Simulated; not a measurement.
# Ho4Mo2Si4C2, PBE: a self-consistent calculation at fixed positions

Program: an electronic-structure code (development build), plane waves with its own PAW datasets. The cell is a known structure type with other elements put in, then strained and with its atoms displaced. It was generated, and needn't be a real material.

## Input

Lengths are in Å, energies in eV and positions fractional. Keys for the starting density, mixing and convergence are left out.

```yaml
crystal:
  lattice:
    - [6.898987, -0.014346, -0.021088]
    - [-0.014346, 6.920287, 0.034262]
    - [-0.012669, 0.020583, 4.165996]
  atoms:
    - { symbol: Ho, position: [0.190113, 0.669382, 0.507687] }
    - { symbol: Ho, position: [0.33078, 0.21604, 0.518852] }
    - { symbol: Ho, position: [0.847179, 0.29917, 0.476179] }
    - { symbol: Ho, position: [0.697399, 0.812757, 0.506041] }
    - { symbol: Mo, position: [0.984263, 0.980236, 0.018752] }
    - { symbol: Mo, position: [0.489154, 0.498499, 0.975984] }
    - { symbol: Si, position: [0.378029, 0.879874, 0.985593] }
    - { symbol: Si, position: [0.109982, 0.360439, 0.987615] }
    - { symbol: Si, position: [0.633023, 0.139068, 0.016156] }
    - { symbol: Si, position: [0.882054, 0.629051, 0.979208] }
    - { symbol: C, position: [0.985201, 0.012379, 0.483469] }
    - { symbol: C, position: [0.512116, 0.498755, 0.508081] }
kpoints:
  mp_grid: { grid: [3, 3, 4], shift: [0.5, 0.5, 0.5] }
magnetization:
  spin_polarized: false
scf:
  occupations: { method: fermi_dirac }
  lower_state_search: "off"
hamiltonian:
  pseudopotentials: { kind: paw }
  xc: pbe
basis:
  ecutwfc: 420
```

## Result

- Free energy: -58230.0780 eV per cell, -4852.5065 eV per atom (its zero depends on the PAW datasets)
- Energy extrapolated to zero smearing: -58228.8622 eV per cell
- Valence electrons: 136
- k-points at the start of the run: 18
- Spin: not polarised

Electrons near each atom are the smooth valence density's integral over a sphere (radii in Å: Ho 1.40, Mo 1.40, Si 1.40, C 1.06). The spheres may overlap, only waves up to 11 Å⁻¹ are summed, and the values aren't ionic charges.

| Atom | Electrons |
|---|---|
| Ho 1 | 19.09 |
| Ho 2 | 19.17 |
| Ho 3 | 19.26 |
| Ho 4 | 19.15 |
| Mo 5 | 12.91 |
| Mo 6 | 12.86 |
| Si 7 | 3.37 |
| Si 8 | 3.58 |
| Si 9 | 3.49 |
| Si 10 | 3.57 |
| C 11 | 3.88 |
| C 12 | 3.85 |

Long-wave Fourier components of the smooth valence density, as its integral over the cell times exp(-iG·r), in electrons:

| h k l | d, Å | Re | Im |
|---|---|---|---|
| 0 1 0 | 6.920 | -3.66 | -1.81 |
| 1 0 0 | 6.899 | 2.83 | 0.54 |
| 1 -1 0 | 4.896 | 15.7 | 8.03 |
| 1 1 0 | 4.876 | 11.1 | 8.57 |
| 0 0 1 | 4.166 | -42.7 | 1.51 |
| 0 1 1 | 3.585 | 1.20 | 0.63 |
| 1 0 -1 | 3.576 | -5.67 | 5.30 |
| 1 0 1 | 3.557 | 2.28 | -4.16 |
| 0 1 -1 | 3.554 | 4.69 | 5.05 |
| 0 2 0 | 3.460 | -21.8 | 2.39 |
| 2 0 0 | 3.449 | -12.5 | 10.4 |
| 1 -1 -1 | 3.191 | 13.5 | -9.28 |
| 1 1 1 | 3.171 | 16.2 | -5.47 |
| 1 1 -1 | 3.163 | 20.9 | 0.81 |

This state isn't known to be the ground state.
